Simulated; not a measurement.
# Bi2O2Br2, Hartree-Fock: a self-consistent calculation at fixed positions

Program: an electronic-structure code (development build), plane waves with its own PAW datasets. The cell is strained, with displaced atoms. It was generated, and needn't be a real material.

## Input

Lengths are in Å, energies in eV and positions fractional. Keys for the starting density, mixing and convergence are left out.

```yaml
crystal:
  lattice:
    - [3.901522, -0.031109, -0.01408]
    - [-0.031109, 3.896285, 0.02121]
    - [-0.02913, 0.043881, 8.127126]
  atoms:
    - { symbol: Bi, position: [0.998258, 0.509112, 0.179707] }
    - { symbol: Bi, position: [0.496788, 0.982976, 0.837814] }
    - { symbol: O, position: [0.985815, 0.99354, 0.997788] }
    - { symbol: O, position: [0.469659, 0.47556, 0.02077] }
    - { symbol: Br, position: [0.020298, 0.488805, 0.67091] }
    - { symbol: Br, position: [0.47511, 0.042707, 0.350928] }
kpoints:
  mp_grid: { grid: [3, 3, 1], shift: [0, 0, 0] }
magnetization:
  spin_polarized: false
scf:
  occupations: { method: fermi_dirac }
hamiltonian:
  pseudopotentials: { kind: paw }
  xc: hf
basis:
  ecutwfc: 420
```

## Result

The hybrid ran on the mesh above. Its free energy and density were then corrected to a 5×5×3 mesh, by adding the change that a PBE run showed between the two meshes.

- Free energy: -31126.3725 eV per cell, -5187.7288 eV per atom (its zero depends on the PAW datasets)
- Valence electrons: 56
- k-points at the start of the run: 5
- Spin: not polarised

Electrons near each atom are the smooth valence density's integral over a sphere (radii in Å: Bi 1.40, O 0.95, Br 1.40). The spheres may overlap, only waves up to 11 Å⁻¹ are summed, and the values aren't ionic charges.

| Atom | Electrons |
|---|---|
| Bi 1 | 12.36 |
| Bi 2 | 12.35 |
| O 3 | 5.77 |
| O 4 | 5.77 |
| Br 5 | 6.23 |
| Br 6 | 6.23 |

Long-wave Fourier components of the smooth valence density, as its integral over the cell times exp(-iG·r), in electrons:

| h k l | d, Å | Re | Im |
|---|---|---|---|
| 0 0 1 | 8.127 | 17.6 | -0.92 |
| 0 0 2 | 4.063 | -4.13 | 0.49 |
| 1 0 0 | 3.901 | 0.10 | -1.81 |
| 0 1 0 | 3.896 | -0.13 | -0.42 |
| 0 1 1 | 3.528 | -0.45 | 11.1 |
| 1 0 -1 | 3.527 | -0.43 | 8.81 |
| 1 0 1 | 3.507 | -0.24 | -8.73 |
| 0 1 -1 | 3.498 | 1.61 | -9.35 |
| 0 1 2 | 2.827 | 2.16 | 17.0 |
| 1 0 -2 | 2.824 | -1.85 | 15.2 |
| 1 0 2 | 2.804 | -1.65 | -15.3 |
| 0 1 -2 | 2.797 | 2.23 | -18.3 |
| 1 -1 0 | 2.779 | -10.3 | -0.06 |
| 1 1 0 | 2.735 | -10.5 | 1.86 |

This state isn't known to be the ground state.
